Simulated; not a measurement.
# Rb4S4Hf2, Hartree-Fock: a self-consistent calculation at fixed positions

Program: an electronic-structure code (development build), plane waves with its own PAW datasets. The cell is a known structure type with other elements put in, at an estimated volume. It was generated, and needn't be a real material.

## Input

Lengths are in Å, energies in eV and positions fractional. Keys for the starting density, mixing and convergence are left out.

```yaml
crystal:
  lattice:
    - [0.0, 0.0, 6.506645]
    - [7.276674, 0.0, 0.0]
    - [3.638337, 6.785261, -3.253323]
  atoms:
    - { symbol: Rb, position: [0.14753, 0.19177, 0.29506] }
    - { symbol: Rb, position: [0.85247, 0.80823, 0.70494] }
    - { symbol: Rb, position: [0.35247, 0.48683, 0.70494] }
    - { symbol: Rb, position: [0.64753, 0.51317, 0.29506] }
    - { symbol: S, position: [0.89752, 0.29268, 0.79504] }
    - { symbol: S, position: [0.10248, 0.70732, 0.20496] }
    - { symbol: S, position: [0.60248, 0.08772, 0.20496] }
    - { symbol: S, position: [0.39752, 0.91228, 0.79504] }
    - { symbol: Hf, position: [0.25, 0.0, 0.0] }
    - { symbol: Hf, position: [0.75, 0.0, 0.0] }
kpoints:
  mp_grid: { grid: [2, 2, 2], shift: [0, 0, 0] }
magnetization:
  spin_polarized: false
scf:
  occupations: { method: fermi_dirac }
hamiltonian:
  pseudopotentials: { kind: paw }
  xc: hf
basis:
  ecutwfc: 420
```

## Result

The hybrid ran on the mesh above. Its free energy and density were then corrected to a 3×3×3 mesh, by adding the change that a PBE run showed between the two meshes.

- Free energy: -47664.9286 eV per cell, -4766.4929 eV per atom (its zero depends on the PAW datasets)
- Valence electrons: 112
- k-points at the start of the run: 5
- Spin: not polarised

Electrons near each atom are the smooth valence density's integral over a sphere (radii in Å: Rb 1.40, S 1.32, Hf 1.40). The spheres may overlap, only waves up to 11 Å⁻¹ are summed, and the values aren't ionic charges.

| Atom | Electrons |
|---|---|
| Rb 1 | 7.47 |
| Rb 2 | 7.47 |
| Rb 3 | 7.47 |
| Rb 4 | 7.47 |
| S 5 | 5.46 |
| S 6 | 5.46 |
| S 7 | 5.46 |
| S 8 | 5.46 |
| Hf 9 | 23.98 |
| Hf 10 | 23.98 |

Long-wave Fourier components of the smooth valence density, as its integral over the cell times exp(-iG·r), in electrons:

| h k l | d, Å | Re | Im |
|---|---|---|---|
| 0 0 1 | 6.785 | 45.0 | 0.00 |
| 0 1 0 | 6.413 | 43.7 | 0.00 |
| 0 1 1 | 6.413 | 43.7 | 0.00 |
| 1 1 1 | 3.946 | -3.79 | 0.00 |
| 1 1 -1 | 3.946 | 3.79 | 0.00 |
| 1 -1 0 | 3.946 | 3.79 | 0.00 |
| 1 -1 -2 | 3.946 | -3.79 | 0.00 |
| 0 1 2 | 3.842 | 48.5 | 0.00 |
| 0 1 -1 | 3.842 | 48.5 | 0.00 |
| 0 2 1 | 3.638 | 19.2 | 0.00 |
| 0 0 2 | 3.393 | 10.0 | 0.00 |
| 2 0 -1 | 3.253 | -5.45 | 0.00 |
| 0 2 0 | 3.207 | 35.9 | 0.00 |
| 0 2 2 | 3.207 | 35.9 | 0.00 |

This state isn't known to be the ground state.
